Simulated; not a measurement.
# Cs2PtCl6, r2SCAN: a self-consistent calculation at fixed positions

Program: an electronic-structure code (development build), plane waves with its own PAW datasets. The cell is a slab in vacuum. It was generated, and needn't be a real material.

## Input

Lengths are in Å, energies in eV and positions fractional. Keys for the starting density, mixing and convergence are left out.

```yaml
crystal:
  lattice:
    - [7.101114, 0.0, 0.0]
    - [3.693804, -5.784691, 0.0]
    - [0.0, 0.0, 18.806527]
  atoms:
    - { symbol: Cs, position: [0.532628, 0.446609, 0.241033] }
    - { symbol: Cs, position: [0.815189, 0.838959, 0.081791] }
    - { symbol: Pt, position: [0.161373, 0.161158, 0.16455] }
    - { symbol: Cl, position: [0.343951, 0.271033, 0.080184] }
    - { symbol: Cl, position: [0.482484, 0.005238, 0.233615] }
    - { symbol: Cl, position: [0.031597, 0.995272, 0.236598] }
    - { symbol: Cl, position: [0.846515, 0.28478, 0.07718] }
    - { symbol: Cl, position: [0.012461, 0.478368, 0.235428] }
    - { symbol: Cl, position: [0.285149, 0.877941, 0.068514] }
kpoints:
  mp_grid: { grid: [3, 3, 1], shift: [0.0, 0.0, 0.0] }
magnetization:
  spin_polarized: false
scf:
  occupations: { method: methfessel_paxton, width: 0.0611 }
  lower_state_search: "off"
hamiltonian:
  pseudopotentials: { kind: paw }
  xc: r2scan
basis:
  ecutwfc: 500
```

## Result

- Free energy: -30421.4670 eV per cell, -3380.1630 eV per atom (its zero depends on the PAW datasets)
- Energy extrapolated to zero smearing: -30421.4670 eV per cell
- Valence electrons: 78
- k-points at the start of the run: 5
- Spin: not polarised

Electrons near each atom are the smooth valence density's integral over a sphere (radii in Å: Cs 1.40, Pt 1.40, Cl 1.28). The spheres may overlap, only waves up to 11 Å⁻¹ are summed, and the values aren't ionic charges.

| Atom | Electrons |
|---|---|
| Cs 1 | 6.69 |
| Cs 2 | 6.71 |
| Pt 3 | 17.04 |
| Cl 4 | 6.23 |
| Cl 5 | 6.25 |
| Cl 6 | 6.30 |
| Cl 7 | 6.17 |
| Cl 8 | 6.28 |
| Cl 9 | 6.19 |

Long-wave Fourier components of the smooth valence density, as the integral over the cell of the density times exp(-iG·r), in electrons:

| h k l | d, Å | Re | Im |
|---|---|---|---|
| 0 0 1 | 18.806 | 37.5 | -58.2 |
| 0 0 2 | 9.403 | -19.6 | -42.1 |
| 0 0 3 | 6.269 | -18.9 | -1.23 |
| 1 1 0 | 6.119 | -7.42 | -15.1 |
| 1 0 0 | 5.985 | 9.04 | -14.0 |
| 1 1 1 | 5.818 | -16.8 | -1.42 |
| 1 1 -1 | 5.818 | 8.00 | -13.7 |
| 0 1 0 | 5.785 | 13.5 | -18.0 |
| 1 0 1 | 5.703 | -6.42 | -14.0 |
| 1 0 -1 | 5.703 | 17.0 | 0.27 |
| 0 1 1 | 5.529 | -5.81 | -17.7 |
| 0 1 -1 | 5.529 | 24.1 | 0.69 |
| 1 1 2 | 5.128 | -8.61 | 13.5 |
| 1 1 -2 | 5.128 | 14.2 | -1.05 |

This state isn't known to be the ground state.
